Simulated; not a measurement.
# KRu4O8, a composed functional: a self-consistent calculation at fixed positions

Program: an electronic-structure code (development build), plane waves with its own PAW datasets. The cell is a slab in vacuum. It was generated, and needn't be a real material.

## Input

Lengths are in Å, energies in eV and positions fractional. Keys for the starting density, mixing and convergence are left out.

```yaml
crystal:
  lattice:
    - [7.259254, 0.0, 0.0]
    - [1.090172, 8.463556, 0.0]
    - [0.0, 0.0, 19.27022206]
  atoms:
    - { symbol: K, position: [0.011413, 0.967245, 0.4544924] }
    - { symbol: Ru, position: [0.503005, 0.15062, 0.45548983] }
    - { symbol: Ru, position: [0.138849, 0.282671, 0.55890493] }
    - { symbol: Ru, position: [0.488369, 0.789157, 0.44109507] }
    - { symbol: Ru, position: [0.812331, 0.447867, 0.4803302] }
    - { symbol: O, position: [0.29182, 0.806594, 0.53519503] }
    - { symbol: O, position: [0.955638, 0.627402, 0.4456087] }
    - { symbol: O, position: [0.636812, 0.952731, 0.50339669] }
    - { symbol: O, position: [0.018552, 0.313075, 0.44438277] }
    - { symbol: O, position: [0.678627, 0.27023, 0.50271269] }
    - { symbol: O, position: [0.327026, 0.146273, 0.5472642] }
    - { symbol: O, position: [0.258563, 0.457682, 0.52751848] }
    - { symbol: O, position: [0.556879, 0.624658, 0.49809383] }
kpoints:
  mp_grid: { grid: [3, 2, 1], shift: [0.0, 0.5, 0.0] }
magnetization:
  spin_polarized: false
scf:
  occupations: { method: fermi_dirac }
  lower_state_search: "off"
hamiltonian:
  pseudopotentials: { kind: paw }
  xc: { exchange: b88, correlation: lyp }
efield:
  axis: 3
  dipole_correction: true
  amplitude: -0.256
basis:
  ecutwfc: 420
```

## Result

- Free energy: -29645.9618 eV per cell, -2280.4586 eV per atom (its zero depends on the PAW datasets)
- Energy extrapolated to zero smearing: -29645.6046 eV per cell
- Valence electrons: 121
- k-points at the start of the run: 3
- Spin: not polarised

Electrons near each atom are the smooth valence density's integral over a sphere (radii in Å: K 1.40, Ru 1.40, O 0.95). The spheres may overlap, only waves up to 11 Å⁻¹ are summed, and the values aren't ionic charges.

| Atom | Electrons |
|---|---|
| K 1 | 7.81 |
| Ru 2 | 14.87 |
| Ru 3 | 15.52 |
| Ru 4 | 14.97 |
| Ru 5 | 15.08 |
| O 6 | 5.25 |
| O 7 | 5.34 |
| O 8 | 5.40 |
| O 9 | 5.48 |
| O 10 | 5.57 |
| O 11 | 5.67 |
| O 12 | 5.36 |
| O 13 | 5.53 |

Long-wave Fourier components of the smooth valence density, as its integral over the cell times exp(-iG·r), in electrons:

| h k l | d, Å | Re | Im |
|---|---|---|---|
| 0 0 1 | 19.270 | -115 | -8.35 |
| 0 0 2 | 9.635 | 98.9 | 15.3 |
| 0 1 0 | 8.464 | -2.72 | -16.8 |
| 0 1 1 | 7.749 | 9.77 | 13.7 |
| 0 1 -1 | 7.749 | -3.78 | 18.2 |
| 1 0 0 | 7.200 | -11.0 | -2.98 |
| 1 0 1 | 6.744 | 19.8 | 6.06 |
| 1 0 -1 | 6.744 | 1.94 | -2.30 |
| 0 0 3 | 6.423 | -75.7 | -19.7 |
| 0 1 2 | 6.359 | -15.7 | -9.67 |
| 0 1 -2 | 6.359 | 8.19 | -17.7 |
| 1 1 0 | 5.866 | -22.6 | -22.1 |
| 1 0 2 | 5.767 | -27.0 | -6.13 |
| 1 0 -2 | 5.767 | 6.03 | 8.45 |

This state isn't known to be the ground state.
